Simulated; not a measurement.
# CaPdBi, a composed functional +U: a self-consistent calculation at fixed positions

Program: an electronic-structure code (development build), plane waves with its own PAW datasets. The cell is a known structure type with other elements put in, at an estimated volume. It was generated, and needn't be a real material.

## Input

Lengths are in Å, energies in eV and positions fractional. Keys for the starting density, mixing and convergence are left out.

```yaml
crystal:
  lattice:
    - [0.0, 3.34584647, 3.34584647]
    - [3.34584647, 0.0, 3.34584647]
    - [3.34584647, 3.34584647, 0.0]
  atoms:
    - { symbol: Ca, position: [0.0, 0.0, 0.0] }
    - { symbol: Pd, position: [0.25, 0.25, 0.25] }
    - { symbol: Bi, position: [0.5, 0.5, 0.5] }
kpoints:
  mp_grid: { grid: [5, 5, 5], shift: [0.0, 0.0, 0.0] }
magnetization:
  spin_polarized: false
scf:
  occupations: { method: tetrahedron }
  lower_state_search: "off"
hamiltonian:
  pseudopotentials: { kind: paw }
  xc: { exchange: r2scan, correlation: pbe }
  hubbard:
    projectors: all-electron-ortho-atomic
    sites: [{ species: Pd, l: d, u_eff: 1.9 }]
basis:
  ecutwfc: 500
```

## Result

- Free energy: -21218.0965 eV per cell, -7072.6988 eV per atom (its zero depends on the PAW datasets)
- Valence electrons: 43
- k-points at the start of the run: 10
- Spin: not polarised

Electrons near each atom are the smooth valence density's integral over a sphere (radii in Å: Ca 1.40, Pd 1.40, Bi 1.40). The spheres may overlap, only waves up to 11 Å⁻¹ are summed, and the values aren't ionic charges.

| Atom | Electrons |
|---|---|
| Ca 1 | 8.49 |
| Pd 2 | 17.41 |
| Bi 3 | 12.93 |

Eigenvalues of the Hubbard occupation matrices (for one spin):

- Pd 2 4d: 0.95 0.95 0.95 0.98 0.98

Long-wave Fourier components of the smooth valence density, as the integral over the cell of the density times exp(-iG·r), in electrons:

| h k l | d, Å | Re | Im |
|---|---|---|---|
| 0 0 1 | 3.864 | -3.25 | -13.8 |
| 0 1 0 | 3.864 | -3.25 | -13.8 |
| 1 0 0 | 3.864 | -3.25 | -13.8 |
| 1 1 1 | 3.864 | -3.25 | 13.8 |
| 0 1 1 | 3.346 | 2.19 | 0.00 |
| 1 0 1 | 3.346 | 2.19 | 0.00 |
| 1 1 0 | 3.346 | 2.19 | 0.00 |
| 0 1 -1 | 2.366 | 19.5 | 0.00 |
| 1 0 -1 | 2.366 | 19.5 | 0.00 |
| 1 1 2 | 2.366 | 19.5 | 0.00 |
| 1 2 1 | 2.366 | 19.5 | 0.00 |
| 1 -1 0 | 2.366 | 19.5 | 0.00 |
| 2 1 1 | 2.366 | 19.5 | 0.00 |
| 0 1 2 | 2.018 | -0.77 | 7.48 |

This state isn't known to be the ground state.
